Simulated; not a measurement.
# Cu2Ga2S4, PBEsol with spin-orbit coupling: a self-consistent calculation at fixed positions

Program: an electronic-structure code (development build), plane waves with its own PAW datasets. The cell matches entry 9009928 of the Crystallography Open Database, at 0.978 times its volume per atom.

## Input

Lengths are in Å, energies in eV and positions fractional. Keys for the starting density, mixing and convergence are left out.

```yaml
crystal:
  lattice:
    - [-2.65589632, 2.65589632, 5.20160596]
    - [2.65589632, -2.65589632, 5.20160596]
    - [2.65589632, 2.65589632, -5.20160596]
  atoms:
    - { symbol: Cu, position: [0.0, 0.0, 0.0], spin: 1, spin_axis: [0.41395, 0.41395, -0.81073] }
    - { symbol: Cu, position: [0.75, 0.25, 0.5], spin: 1, spin_axis: [0.41395, 0.41395, -0.81073] }
    - { symbol: Ga, position: [0.5, 0.5, 0.0] }
    - { symbol: Ga, position: [0.25, 0.75, 0.5] }
    - { symbol: S, position: [0.375, 0.397, 0.522] }
    - { symbol: S, position: [0.603, 0.125, 0.978] }
    - { symbol: S, position: [0.875, 0.853, 0.478] }
    - { symbol: S, position: [0.147, 0.625, 0.022] }
kpoints:
  mp_grid: { grid: [4, 4, 5], shift: [0.0, 0.0, 0.0] }
magnetization:
  noncollinear: true
  spin_orbit: true
scf:
  occupations: { method: fermi_dirac, width: 0.0719 }
hamiltonian:
  pseudopotentials: { kind: paw_fr }
  xc: pbesol
basis:
  ecutwfc: 420
```

## Result

- Free energy: -24208.8535 eV per cell, -3026.1067 eV per atom (its zero depends on the PAW datasets)
- Energy extrapolated to zero smearing: -24208.8535 eV per cell
- Valence electrons: 88
- k-points at the start of the run: 42
- Spin: spinor wavefunctions, with every site's spin moment under 0.01 μB

Electrons near each atom are the smooth valence density's integral over a sphere (radii in Å: Cu 1.40, Ga 1.40, S 1.32). The spheres may overlap, only waves up to 11 Å⁻¹ are summed, and the values aren't ionic charges.

| Atom | Electrons |
|---|---|
| Cu 1 | 18.69 |
| Cu 2 | 18.69 |
| Ga 3 | 12.66 |
| Ga 4 | 12.66 |
| S 5 | 5.52 |
| S 6 | 5.52 |
| S 7 | 5.52 |
| S 8 | 5.52 |

Long-wave Fourier components of the smooth valence density, as its integral over the cell times exp(-iG·r), in electrons:

| h k l | d, Å | Re | Im |
|---|---|---|---|
| 0 1 0 | 4.731 | 5.17 | -5.17 |
| 0 1 -1 | 4.731 | 5.17 | 5.17 |
| 1 0 0 | 4.731 | 5.17 | 5.17 |
| 1 0 -1 | 4.731 | 5.17 | -5.17 |
| 0 2 -1 | 3.045 | 47.5 | -10.6 |
| 1 1 0 | 3.045 | 47.5 | 10.6 |
| 1 1 -2 | 3.045 | 47.5 | 10.6 |
| 2 0 -1 | 3.045 | 47.5 | -10.6 |
| 1 2 -2 | 2.904 | 6.03 | -6.03 |
| 1 2 -1 | 2.904 | 6.03 | 6.03 |
| 2 1 -2 | 2.904 | 6.03 | 6.03 |
| 2 1 -1 | 2.904 | 6.03 | -6.03 |
| 1 -1 1 | 2.656 | 36.3 | 0.00 |
| 1 -1 -1 | 2.656 | 36.3 | 0.00 |

This state isn't known to be the ground state.
